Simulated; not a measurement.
# CuCd2P2O8, PBE: a self-consistent calculation at fixed positions

Program: an electronic-structure code (development build), plane waves with its own PAW datasets. The cell is a slab in vacuum. It was generated, and needn't be a real material.

## Input

Lengths are in Å, energies in eV and positions fractional. Keys for the starting density, mixing and convergence are left out.

```yaml
crystal:
  lattice:
    - [4.870529, 0.0, 0.0]
    - [2.00531, 5.338915, 0.0]
    - [0.0, 0.0, 21.75443798]
  atoms:
    - { symbol: Cu, position: [0.008405, 0.024685, 0.38104195] }
    - { symbol: Cd, position: [0.279257, 0.426921, 0.46517126] }
    - { symbol: Cd, position: [0.701127, 0.982519, 0.57819043] }
    - { symbol: P, position: [0.367662, 0.57834, 0.62606981] }
    - { symbol: P, position: [0.642662, 0.769139, 0.43893755] }
    - { symbol: O, position: [0.761889, 0.534019, 0.47360737] }
    - { symbol: O, position: [0.183476, 0.834325, 0.58256493] }
    - { symbol: O, position: [0.311033, 0.740337, 0.42457166] }
    - { symbol: O, position: [0.654972, 0.618892, 0.62777078] }
    - { symbol: O, position: [0.204091, 0.273829, 0.37222923] }
    - { symbol: O, position: [0.774006, 0.799925, 0.38288196] }
    - { symbol: O, position: [0.32469, 0.408554, 0.57842799] }
    - { symbol: O, position: [0.558424, 0.052031, 0.48121658] }
kpoints:
  mp_grid: { grid: [4, 4, 1], shift: [0.0, 0.5, 0.0] }
magnetization:
  spin_polarized: false
scf:
  occupations: { method: fermi_dirac }
hamiltonian:
  pseudopotentials: { kind: paw }
  xc: pbe
basis:
  ecutwfc: 420
```

## Result

- Free energy: -29178.1028 eV per cell, -2244.4694 eV per atom (its zero depends on the PAW datasets)
- Energy extrapolated to zero smearing: -29177.9419 eV per cell
- Valence electrons: 117
- k-points at the start of the run: 8
- Spin: not polarised

Electrons near each atom are the smooth valence density's integral over a sphere (radii in Å: Cu 1.40, Cd 1.40, P 1.39, O 0.95). The spheres may overlap, only waves up to 11 Å⁻¹ are summed, and the values aren't ionic charges.

| Atom | Electrons |
|---|---|
| Cu 1 | 18.41 |
| Cd 2 | 18.76 |
| Cd 3 | 18.53 |
| P 4 | 8.06 |
| P 5 | 9.22 |
| O 6 | 5.91 |
| O 7 | 5.65 |
| O 8 | 5.75 |
| O 9 | 5.82 |
| O 10 | 5.37 |
| O 11 | 5.99 |
| O 12 | 5.86 |
| O 13 | 5.69 |

Long-wave Fourier components of the smooth valence density, as the integral over the cell of the density times exp(-iG·r), in electrons:

| h k l | d, Å | Re | Im |
|---|---|---|---|
| 0 0 1 | 21.754 | -98.9 | -8.82 |
| 0 0 2 | 10.877 | 53.8 | 13.1 |
| 0 0 3 | 7.252 | -3.84 | -11.3 |
| 0 0 4 | 5.439 | -29.6 | 5.58 |
| 0 1 0 | 5.339 | 10.3 | 6.75 |
| 0 1 1 | 5.185 | -12.2 | -11.0 |
| 0 1 -1 | 5.185 | -0.62 | 1.22 |
| 0 1 2 | 4.793 | 4.06 | 4.86 |
| 0 1 -2 | 4.793 | -11.4 | -4.67 |
| 1 0 0 | 4.559 | -2.67 | -4.11 |
| 1 0 1 | 4.463 | -3.75 | -11.5 |
| 1 0 -1 | 4.463 | 14.0 | 20.2 |
| 0 0 5 | 4.351 | 37.2 | -1.31 |
| 0 1 3 | 4.299 | 10.7 | 11.6 |

This state isn't known to be the ground state.
